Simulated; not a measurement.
# Pb2Ti2O6, r2SCAN: a self-consistent calculation at fixed positions

Program: an electronic-structure code (development build), plane waves with its own PAW datasets. The cell matches entry 2107521 of the Crystallography Open Database, at 0.991 times its volume per atom.

## Input

Lengths are in Å, energies in eV and positions fractional. Keys for the starting density, mixing and convergence are left out.

```yaml
crystal:
  lattice:
    - [3.88713321, 3.88713321, 0.0]
    - [3.88713321, -3.88713321, 0.0]
    - [0.0, 0.0, 4.13705738]
  atoms:
    - { symbol: Pb, position: [0.0, 0.0, 0.0] }
    - { symbol: Pb, position: [0.5, 0.5, 0.0] }
    - { symbol: Ti, position: [0.0, 0.5, 0.5382] }
    - { symbol: Ti, position: [0.5, 0.0, 0.5382] }
    - { symbol: O, position: [0.0, 0.5, 0.113] }
    - { symbol: O, position: [0.5, 0.0, 0.113] }
    - { symbol: O, position: [0.25, 0.25, 0.615] }
    - { symbol: O, position: [0.75, 0.75, 0.615] }
    - { symbol: O, position: [0.25, 0.75, 0.615] }
    - { symbol: O, position: [0.75, 0.25, 0.615] }
kpoints:
  mp_grid: { grid: [4, 4, 4], shift: [0.5, 0.5, 0.5] }
magnetization:
  spin_polarized: true
scf:
  occupations: { method: fermi_dirac }
hamiltonian:
  pseudopotentials: { kind: paw }
  xc: r2scan
basis:
  ecutwfc: 500
```

## Result

- Free energy: -32271.7670 eV per cell, -3227.1767 eV per atom (its zero depends on the PAW datasets)
- Energy extrapolated to zero smearing: -32271.7670 eV per cell
- Valence electrons: 88
- k-points at the start of the run: 6
- Spin: collinear, with every site's spin moment under 0.01 μB

Electrons near each atom are the smooth valence density's integral over a sphere (radii in Å: Pb 1.40, Ti 1.40, O 0.95). The spheres may overlap, only waves up to 11 Å⁻¹ are summed, and the values aren't ionic charges.

| Atom | Electrons |
|---|---|
| Pb 1 | 11.83 |
| Pb 2 | 11.83 |
| Ti 3 | 12.07 |
| Ti 4 | 12.07 |
| O 5 | 5.74 |
| O 6 | 5.74 |
| O 7 | 5.75 |
| O 8 | 5.75 |
| O 9 | 5.75 |
| O 10 | 5.75 |

Long-wave Fourier components of the smooth valence density, as its integral over the cell times exp(-iG·r), in electrons:

| h k l | d, Å | Re | Im |
|---|---|---|---|
| 0 0 1 | 4.137 | -5.55 | 11.0 |
| 1 1 0 | 3.887 | -8.65 | 0.00 |
| 1 -1 0 | 3.887 | -8.65 | 0.00 |
| 1 1 1 | 2.833 | 20.7 | 2.40 |
| 1 1 -1 | 2.833 | 20.7 | -2.40 |
| 1 -1 1 | 2.833 | 20.7 | 2.40 |
| 1 -1 -1 | 2.833 | 20.7 | -2.40 |
| 2 0 0 | 2.749 | 18.3 | 0.00 |
| 0 2 0 | 2.749 | 18.3 | 0.00 |
| 0 2 1 | 2.289 | 16.2 | -11.7 |
| 0 2 -1 | 2.289 | 16.2 | 11.7 |
| 2 0 1 | 2.289 | 16.2 | -11.7 |
| 2 0 -1 | 2.289 | 16.2 | 11.7 |
| 0 0 2 | 2.068 | 20.4 | -23.7 |

This state isn't known to be the ground state.
